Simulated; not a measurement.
# Ga10Pd2, a composed functional: a self-consistent calculation at fixed positions

Program: an electronic-structure code (development build), plane waves with its own PAW datasets. The cell is strained, with displaced atoms. It was generated, and needn't be a real material.

## Input

Lengths are in Å, energies in eV and positions fractional. Keys for the starting density, mixing and convergence are left out.

```yaml
crystal:
  lattice:
    - [0.00315, 6.485951, -0.005517]
    - [6.47363, 0.00315, 0.002047]
    - [3.236802, 3.24883, -5.020049]
  atoms:
    - { symbol: Ga, position: [0.003667, 0.988596, 0.007014] }
    - { symbol: Ga, position: [0.492414, 0.493443, 0.013486] }
    - { symbol: Pd, position: [0.239859, 0.239488, 0.494849] }
    - { symbol: Pd, position: [0.748702, 0.750716, 0.524827] }
    - { symbol: Ga, position: [0.796742, 0.300379, 0.719789] }
    - { symbol: Ga, position: [0.287468, 0.480408, 0.732141] }
    - { symbol: Ga, position: [0.48788, 0.004779, 0.707968] }
    - { symbol: Ga, position: [0.981089, 0.780375, 0.72696] }
    - { symbol: Ga, position: [0.70756, 0.515255, 0.277163] }
    - { symbol: Ga, position: [0.214824, 0.706276, 0.280237] }
    - { symbol: Ga, position: [0.022495, 0.216706, 0.268823] }
    - { symbol: Ga, position: [0.492852, 0.013666, 0.292906] }
kpoints:
  mp_grid: { grid: [4, 4, 4], shift: [0.5, 0.0, 0.0] }
magnetization:
  spin_polarized: false
scf:
  occupations: { method: fermi_dirac, width: 0.0874 }
  lower_state_search: "off"
hamiltonian:
  pseudopotentials: { kind: paw }
  xc: { exchange: rpw86, correlation: pbe }
basis:
  ecutwfc: 420
```

## Result

- Free energy: -52171.4159 eV per cell, -4347.6180 eV per atom (its zero depends on the PAW datasets)
- Energy extrapolated to zero smearing: -52171.3752 eV per cell
- Valence electrons: 166
- k-points at the start of the run: 32
- Spin: not polarised

Electrons near each atom are the smooth valence density's integral over a sphere (radii in Å: Ga 1.40, Pd 1.40). The spheres may overlap, only waves up to 11 Å⁻¹ are summed, and the values aren't ionic charges.

| Atom | Electrons |
|---|---|
| Ga 1 | 12.00 |
| Ga 2 | 12.17 |
| Pd 3 | 17.60 |
| Pd 4 | 17.51 |
| Ga 5 | 11.92 |
| Ga 6 | 11.92 |
| Ga 7 | 11.95 |
| Ga 8 | 12.00 |
| Ga 9 | 11.91 |
| Ga 10 | 11.93 |
| Ga 11 | 12.00 |
| Ga 12 | 11.96 |

Long-wave Fourier components of the smooth valence density, as the integral over the cell of the density times exp(-iG·r), in electrons:

| h k l | d, Å | Re | Im |
|---|---|---|---|
| 1 0 1 | 5.452 | -3.45 | 0.62 |
| 1 0 0 | 5.443 | 0.86 | -2.69 |
| 0 1 0 | 5.442 | -0.93 | -1.05 |
| 0 1 1 | 5.439 | -5.05 | 0.25 |
| 0 0 1 | 5.018 | -24.2 | 0.51 |
| 1 1 1 | 4.584 | 21.7 | -0.45 |
| 1 -1 0 | 4.580 | 22.5 | -3.16 |
| 1 1 2 | 3.386 | -1.71 | 1.30 |
| 1 -1 1 | 3.386 | 1.54 | 0.23 |
| 1 1 0 | 3.383 | -4.88 | -1.28 |
| 1 -1 -1 | 3.380 | 0.20 | 0.46 |
| 2 0 1 | 3.243 | 18.0 | -0.68 |
| 0 2 1 | 3.237 | 18.3 | 1.79 |
| 1 0 2 | 2.975 | 5.34 | 0.19 |

This state isn't known to be the ground state.
